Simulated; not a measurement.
# Cu2S4, a composed functional: a self-consistent calculation at fixed positions

Program: an electronic-structure code (development build), plane waves with its own PAW datasets. The cell is a known structure type with other elements put in, at an estimated volume. It was generated, and needn't be a real material.

## Input

Lengths are in Å, energies in eV and positions fractional. Keys for the starting density, mixing and convergence are left out.

```yaml
crystal:
  lattice:
    - [5.474543, 0.0, 0.0]
    - [0.0, 5.474543, 0.0]
    - [0.0, 0.0, 3.647251]
  atoms:
    - { symbol: Cu, position: [0.0, 0.0, 0.0], spin: 1.0 }
    - { symbol: Cu, position: [0.5, 0.5, 0.5], spin: 1.0 }
    - { symbol: S, position: [0.303, 0.303, 0.0], spin: 0.0 }
    - { symbol: S, position: [0.197, 0.803, 0.5], spin: 0.0 }
    - { symbol: S, position: [0.697, 0.697, 0.0], spin: 0.0 }
    - { symbol: S, position: [0.803, 0.197, 0.5], spin: 0.0 }
kpoints:
  mp_grid: { grid: [2, 2, 3], shift: [0, 0, 0] }
magnetization:
  spin_polarized: true
scf:
  occupations: { method: fermi_dirac }
hamiltonian:
  pseudopotentials: { kind: paw }
  xc: { preset: r2scan0, exx: 0.202 }
basis:
  ecutwfc: 500
```

## Result

The hybrid ran on the mesh above. Its free energy and density were then corrected to a 4×4×5 mesh, by adding the change that an r2SCAN run showed between the two meshes.

- Free energy: -16878.2633 eV per cell, -2813.0439 eV per atom (its zero depends on the PAW datasets)
- Valence electrons: 62
- k-points at the start of the run: 6
- Spin: collinear
- Total spin moment of the cell: about 0.6 μB

Electrons near each atom are the smooth valence density's integral over a sphere (radii in Å: Cu 1.40, S 1.32). The spheres may overlap, only waves up to 11 Å⁻¹ are summed, and the values aren't ionic charges. The spin moments are the program's own, from other spheres that don't overlap.

| Atom | Electrons | Spin moment, μB |
|---|---|---|
| Cu 1 | 18.84 | 0.10 |
| Cu 2 | 18.84 | 0.10 |
| S 3 | 5.13 | 0.07 |
| S 4 | 5.13 | 0.07 |
| S 5 | 5.13 | 0.07 |
| S 6 | 5.13 | 0.07 |

Long-wave Fourier components of the smooth valence density, as its integral over the cell times exp(-iG·r), in electrons:

| h k l | d, Å | Re | Im |
|---|---|---|---|
| 1 1 0 | 3.871 | 33.1 | 0.00 |
| 1 -1 0 | 3.871 | 33.1 | 0.00 |
| 0 1 1 | 3.035 | 25.7 | 0.00 |
| 0 1 -1 | 3.035 | 25.7 | 0.00 |
| 1 0 1 | 3.035 | 25.7 | 0.00 |
| 1 0 -1 | 3.035 | 25.7 | 0.00 |
| 0 2 0 | 2.737 | 21.3 | 0.00 |
| 2 0 0 | 2.737 | 21.3 | 0.00 |
| 1 1 1 | 2.655 | -7.09 | 0.00 |
| 1 1 -1 | 2.655 | -7.09 | 0.00 |
| 1 -1 1 | 2.655 | 7.09 | 0.00 |
| 1 -1 -1 | 2.655 | 7.09 | 0.00 |
| 1 2 0 | 2.448 | 3.84 | 0.00 |
| 1 -2 0 | 2.448 | -3.84 | 0.00 |

This state isn't known to be the ground state.
